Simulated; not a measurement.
# DyOs2Si2, PBE: a self-consistent calculation at fixed positions

Program: an electronic-structure code (development build), plane waves with its own PAW datasets. The cell is a known structure type with other elements put in, then strained and with its atoms displaced. It was generated, and needn't be a real material.

## Input

Lengths are in Å, energies in eV and positions fractional. Keys for the starting density, mixing and convergence are left out.

```yaml
crystal:
  lattice:
    - [0.003224, 4.18825, 0.0009]
    - [4.241551, 0.003224, 0.036981]
    - [2.079056, 2.094682, -4.922171]
  atoms:
    - { symbol: Dy, position: [0.002676, 0.990865, 0.014551] }
    - { symbol: Os, position: [0.743522, 0.252299, 0.511419] }
    - { symbol: Os, position: [0.241873, 0.741457, 0.49507] }
    - { symbol: Si, position: [0.368817, 0.360732, 0.255696] }
    - { symbol: Si, position: [0.616278, 0.63924, 0.758245] }
kpoints:
  mp_grid: { grid: [5, 5, 4], shift: [0.0, 0.0, 0.0] }
magnetization:
  spin_polarized: false
scf:
  occupations: { method: fermi_dirac }
  lower_state_search: "off"
hamiltonian:
  pseudopotentials: { kind: paw }
  xc: pbe
basis:
  ecutwfc: 420
```

## Result

- Free energy: -34645.6289 eV per cell, -6929.1258 eV per atom (its zero depends on the PAW datasets)
- Energy extrapolated to zero smearing: -34645.2079 eV per cell
- Valence electrons: 60
- k-points at the start of the run: 51
- Spin: not polarised

Electrons near each atom are the smooth valence density's integral over a sphere (radii in Å: Dy 1.40, Os 1.40, Si 1.40). The spheres may overlap, only waves up to 11 Å⁻¹ are summed, and the values aren't ionic charges.

| Atom | Electrons |
|---|---|
| Dy 1 | 17.86 |
| Os 2 | 14.99 |
| Os 3 | 14.99 |
| Si 4 | 3.95 |
| Si 5 | 3.88 |

Long-wave Fourier components of the smooth valence density, as its integral over the cell times exp(-iG·r), in electrons:

| h k l | d, Å | Re | Im |
|---|---|---|---|
| 0 0 1 | 4.941 | -9.36 | -0.98 |
| 0 1 0 | 3.922 | 11.6 | 0.84 |
| 0 1 1 | 3.873 | 13.8 | -0.38 |
| 1 0 0 | 3.857 | 12.2 | -0.38 |
| 1 0 1 | 3.856 | 10.7 | -1.64 |
| 1 1 1 | 2.982 | -3.28 | -1.46 |
| 1 -1 0 | 2.978 | -3.37 | -1.31 |
| 0 1 -1 | 2.624 | 12.1 | 1.72 |
| 1 0 -1 | 2.590 | 12.9 | 0.97 |
| 1 0 2 | 2.588 | 13.6 | -2.26 |
| 0 1 2 | 2.580 | 9.87 | -1.44 |
| 1 1 0 | 2.567 | 26.1 | 1.44 |
| 1 -1 1 | 2.564 | 26.0 | -1.75 |
| 1 1 2 | 2.539 | 25.8 | -1.20 |

This state isn't known to be the ground state.
